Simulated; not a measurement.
# ZrGe, PBE: a self-consistent calculation at fixed positions

Program: an electronic-structure code (development build), plane waves with its own PAW datasets. The system is an isolated atom, molecule or cluster in a periodic box.

## Input

Lengths are in Å, energies in eV and positions fractional. Keys for the starting density, mixing and convergence are left out.

```yaml
crystal:
  lattice:
    - [13.663348, 0.0, 0.0]
    - [0.0, 12.058292, 0.0]
    - [0.0, 0.0, 13.187056]
  atoms:
    - { symbol: Zr, position: [0.414202789, 0.460856882, 0.43684166], spin: 1.0 }
    - { symbol: Ge, position: [0.585797211, 0.539143118, 0.56315834], spin: 1.0 }
kpoints:
  mp_grid: { grid: [1, 1, 1], shift: [0.0, 0.0, 0.0] }
magnetization:
  spin_polarized: true
scf:
  occupations: { method: fermi_dirac }
hamiltonian:
  pseudopotentials: { kind: paw }
  xc: pbe
basis:
  ecutwfc: 420
```

## Result

- Free energy: -8471.4489 eV per cell, -4235.7244 eV per atom (its zero depends on the PAW datasets)
- Energy extrapolated to zero smearing: -8471.4186 eV per cell
- Valence electrons: 26
- k-points at the start of the run: 1
- Spin: collinear
- Total spin moment of the cell: about 4.0 μB

Electrons near each atom are the smooth valence density's integral over a sphere (radii in Å: Zr 1.40, Ge 1.40). The spheres may overlap, only waves up to 11 Å⁻¹ are summed, and the values aren't ionic charges. The spin moments are the program's own, from other spheres that don't overlap.

| Atom | Electrons | Spin moment, μB |
|---|---|---|
| Zr 1 | 9.82 | 1.53 |
| Ge 2 | 12.42 | 0.61 |

Long-wave Fourier components of the smooth valence density, as its integral over the cell times exp(-iG·r), in electrons:

| h k l | d, Å | Re | Im |
|---|---|---|---|
| 1 0 0 | 13.663 | -21.6 | 1.30 |
| 0 0 1 | 13.187 | -23.1 | 0.99 |
| 0 1 0 | 12.058 | -24.2 | 0.63 |
| 1 0 1 | 9.489 | 14.5 | -2.12 |
| 1 0 -1 | 9.489 | 24.0 | -0.38 |
| 1 1 0 | 9.041 | 17.1 | -1.89 |
| 1 -1 0 | 9.041 | 23.1 | -0.79 |
| 0 1 1 | 8.899 | 19.3 | -1.62 |
| 0 1 -1 | 8.899 | 23.8 | 0.41 |
| 1 1 1 | 7.457 | -9.02 | 2.54 |
| 1 1 -1 | 7.457 | -21.6 | 1.08 |
| 1 -1 1 | 7.457 | -18.0 | 1.79 |
| 1 -1 -1 | 7.457 | -23.2 | -0.30 |
| 2 0 0 | 6.832 | 11.0 | -2.49 |

This state isn't known to be the ground state.
